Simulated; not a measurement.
# F2Sr2Se2As2, r2SCAN: a self-consistent calculation at fixed positions

Program: an electronic-structure code (development build), plane waves with its own PAW datasets. The cell is a known structure type with other elements put in, at an estimated volume. It was generated, and needn't be a real material.

## Input

Lengths are in Å, energies in eV and positions fractional. Keys for the starting density, mixing and convergence are left out.

```yaml
crystal:
  lattice:
    - [4.145428, 0.0, 0.0]
    - [0.0, 4.145428, 0.0]
    - [0.0, 0.0, 9.021382]
  atoms:
    - { symbol: F, position: [0.25, 0.75, 0.5] }
    - { symbol: F, position: [0.75, 0.25, 0.5] }
    - { symbol: Sr, position: [0.25, 0.25, 0.1601] }
    - { symbol: Sr, position: [0.75, 0.75, 0.8399] }
    - { symbol: Se, position: [0.25, 0.25, 0.6708] }
    - { symbol: Se, position: [0.75, 0.75, 0.3292] }
    - { symbol: As, position: [0.25, 0.75, 0.0] }
    - { symbol: As, position: [0.75, 0.25, 0.0] }
kpoints:
  mp_grid: { grid: [4, 4, 2], shift: [0.5, 0.5, 0.0] }
magnetization:
  spin_polarized: false
scf:
  occupations: { method: methfessel_paxton, width: 0.0457 }
  lower_state_search: "off"
hamiltonian:
  pseudopotentials: { kind: paw }
  xc: r2scan
basis:
  ecutwfc: 500
```

## Result

- Free energy: -29407.8029 eV per cell, -3675.9754 eV per atom (its zero depends on the PAW datasets)
- Energy extrapolated to zero smearing: -29407.8026 eV per cell
- Valence electrons: 96
- k-points at the start of the run: 6
- Spin: not polarised

Electrons near each atom are the smooth valence density's integral over a sphere (radii in Å: F 0.96, Sr 1.40, Se 1.40, As 1.40). The spheres may overlap, only waves up to 11 Å⁻¹ are summed, and the values aren't ionic charges.

| Atom | Electrons |
|---|---|
| F 1 | 6.57 |
| F 2 | 6.57 |
| Sr 3 | 8.55 |
| Sr 4 | 8.55 |
| Se 5 | 14.59 |
| Se 6 | 14.59 |
| As 7 | 14.42 |
| As 8 | 14.42 |

Long-wave Fourier components of the smooth valence density, as its integral over the cell times exp(-iG·r), in electrons:

| h k l | d, Å | Re | Im |
|---|---|---|---|
| 0 0 1 | 9.021 | 9.82 | 0.00 |
| 0 0 2 | 4.511 | 17.2 | 0.00 |
| 0 1 1 | 3.767 | 11.7 | 0.00 |
| 0 1 -1 | 3.767 | -11.7 | 0.00 |
| 1 0 1 | 3.767 | 11.7 | 0.00 |
| 1 0 -1 | 3.767 | -11.7 | 0.00 |
| 0 1 2 | 3.052 | -26.8 | 0.00 |
| 0 1 -2 | 3.052 | 26.8 | 0.00 |
| 1 0 2 | 3.052 | -26.8 | 0.00 |
| 1 0 -2 | 3.052 | 26.8 | 0.00 |
| 0 0 3 | 3.007 | 21.4 | 0.00 |
| 1 1 0 | 2.931 | 0.63 | 0.00 |
| 1 -1 0 | 2.931 | -0.63 | 0.00 |
| 1 1 1 | 2.788 | 13.9 | 0.00 |

This state isn't known to be the ground state.
